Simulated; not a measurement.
# Be5Sb2PN2, a composed functional: a self-consistent calculation at fixed positions

Program: an electronic-structure code (development build), plane waves with its own PAW datasets. The cell is a crystal's, with a point defect. It was generated, and needn't be a real material.

## Input

Lengths are in Å, energies in eV and positions fractional. Keys for the starting density, mixing and convergence are left out.

```yaml
crystal:
  lattice:
    - [5.354882, -0.03824, 0.141111]
    - [-0.03824, 5.18419, -0.149474]
    - [0.105328, -0.11157, 4.083567]
  atoms:
    - { symbol: Be, position: [0.194076, 0.684333, 0.064076] }
    - { symbol: Be, position: [0.69766, 0.783296, 0.946424] }
    - { symbol: Be, position: [0.783094, 0.295873, 0.063541] }
    - { symbol: Be, position: [0.288408, 0.190635, 0.921441] }
    - { symbol: Sb, position: [0.006496, 0.502319, 0.544148] }
    - { symbol: Sb, position: [0.507007, 0.012241, 0.440192] }
    - { symbol: P, position: [0.020645, 0.000742, 0.509478] }
    - { symbol: Be, position: [0.516857, 0.495911, 0.479471] }
    - { symbol: "N", position: [0.01006, 0.00405, 0.991598] }
    - { symbol: "N", position: [0.496751, 0.509636, 0.992739] }
kpoints:
  mp_grid: { grid: [4, 4, 5], shift: [0.5, 0.5, 0.0] }
magnetization:
  spin_polarized: false
scf:
  occupations: { method: fermi_dirac, width: 0.0196 }
  lower_state_search: "off"
hamiltonian:
  pseudopotentials: { kind: paw }
  xc: { exchange: rpw86, correlation: pbe }
basis:
  ecutwfc: 420
```

## Result

- Free energy: -15083.8196 eV per cell, -1508.3820 eV per atom (its zero depends on the PAW datasets)
- Energy extrapolated to zero smearing: -15083.8175 eV per cell
- Valence electrons: 55
- k-points at the start of the run: 40
- Spin: not polarised

Electrons near each atom are the smooth valence density's integral over a sphere (radii in Å: Be 1.31, Sb 1.40, P 1.39, N 1.02). The spheres may overlap, only waves up to 11 Å⁻¹ are summed, and the values aren't ionic charges.

| Atom | Electrons |
|---|---|
| Be 1 | 2.20 |
| Be 2 | 2.21 |
| Be 3 | 2.08 |
| Be 4 | 2.31 |
| Sb 5 | 13.52 |
| Sb 6 | 13.52 |
| P 7 | 5.03 |
| Be 8 | 1.97 |
| N 9 | 4.98 |
| N 10 | 4.93 |

Long-wave Fourier components of the smooth valence density, as its integral over the cell times exp(-iG·r), in electrons:

| h k l | d, Å | Re | Im |
|---|---|---|---|
| 1 0 0 | 5.349 | 2.14 | -0.63 |
| 0 1 0 | 5.178 | 2.01 | -0.65 |
| 0 0 1 | 4.075 | -12.9 | -0.60 |
| 1 -1 0 | 3.744 | -9.97 | -0.43 |
| 1 1 0 | 3.698 | -9.86 | 0.89 |
| 1 0 1 | 3.325 | -1.39 | 5.97 |
| 0 1 -1 | 3.292 | -1.03 | 6.31 |
| 1 0 -1 | 3.164 | -2.17 | -5.97 |
| 0 1 1 | 3.119 | -1.39 | -4.58 |
| 1 -1 1 | 2.868 | 20.6 | 2.38 |
| 1 1 -1 | 2.744 | 19.5 | -2.00 |
| 1 1 1 | 2.733 | 20.2 | -1.16 |
| 2 0 0 | 2.675 | 22.8 | -2.25 |
| 1 -1 -1 | 2.658 | 19.6 | -1.27 |

This state isn't known to be the ground state.
